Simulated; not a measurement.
# Gd2Ru4Si2C2, PBE: a self-consistent calculation at fixed positions

Program: an electronic-structure code (development build), plane waves with its own PAW datasets. The cell matches entry 4001092 of the Crystallography Open Database, at 1.001 times its volume per atom.

## Input

Lengths are in Å, energies in eV and positions fractional. Keys for the starting density, mixing and convergence are left out.

```yaml
crystal:
  lattice:
    - [3.831759, 0.0, 0.0]
    - [1.91588, -5.537042, 0.0]
    - [0.0, 0.0, -7.160288]
  atoms:
    - { symbol: Gd, position: [0.04809, 0.90382, 0.75] }
    - { symbol: Gd, position: [0.95191, 0.09618, 0.25] }
    - { symbol: Ru, position: [0.66488, 0.67024, 0.44238] }
    - { symbol: Ru, position: [0.33512, 0.32976, 0.94238] }
    - { symbol: Ru, position: [0.33512, 0.32976, 0.55762] }
    - { symbol: Ru, position: [0.66488, 0.67024, 0.05762] }
    - { symbol: Si, position: [0.76927, 0.46146, 0.75] }
    - { symbol: Si, position: [0.23073, 0.53854, 0.25] }
    - { symbol: C, position: [0.5, 0.0, 0.0] }
    - { symbol: C, position: [0.5, 0.0, 0.5] }
kpoints:
  mp_grid: { grid: [5, 3, 3], shift: [0.5, 0.0, 0.5] }
magnetization:
  spin_polarized: false
scf:
  occupations: { method: fermi_dirac }
  lower_state_search: "off"
hamiltonian:
  pseudopotentials: { kind: paw }
  xc: pbe
basis:
  ecutwfc: 420
```

## Result

- Free energy: -43944.3788 eV per cell, -4394.4379 eV per atom (its zero depends on the PAW datasets)
- Energy extrapolated to zero smearing: -43943.5006 eV per cell
- Valence electrons: 116
- k-points at the start of the run: 16
- Spin: not polarised

Electrons near each atom are the smooth valence density's integral over a sphere (radii in Å: Gd 1.40, Ru 1.40, Si 1.40, C 1.06). The spheres may overlap, only waves up to 11 Å⁻¹ are summed, and the values aren't ionic charges.

| Atom | Electrons |
|---|---|
| Gd 1 | 15.88 |
| Gd 2 | 15.88 |
| Ru 3 | 15.59 |
| Ru 4 | 15.59 |
| Ru 5 | 15.59 |
| Ru 6 | 15.59 |
| Si 7 | 3.90 |
| Si 8 | 3.90 |
| C 9 | 4.01 |
| C 10 | 4.01 |

Long-wave Fourier components of the smooth valence density, as its integral over the cell times exp(-iG·r), in electrons:

| h k l | d, Å | Re | Im |
|---|---|---|---|
| 0 1 0 | 5.537 | -0.20 | 0.00 |
| 0 1 1 | 4.380 | 1.19 | 0.00 |
| 0 1 -1 | 4.380 | -1.19 | 0.00 |
| 1 0 0 | 3.621 | -4.81 | 0.00 |
| 1 1 0 | 3.621 | -4.81 | 0.00 |
| 0 0 2 | 3.580 | 11.4 | 0.00 |
| 1 0 1 | 3.231 | 16.5 | 0.00 |
| 1 0 -1 | 3.231 | -16.5 | 0.00 |
| 1 1 1 | 3.231 | -16.5 | 0.00 |
| 1 1 -1 | 3.231 | 16.5 | 0.00 |
| 0 1 2 | 3.006 | -24.5 | 0.00 |
| 0 1 -2 | 3.006 | -24.5 | 0.00 |
| 0 2 0 | 2.768 | -6.78 | 0.00 |
| 1 2 0 | 2.658 | 41.1 | 0.00 |

This state isn't known to be the ground state.
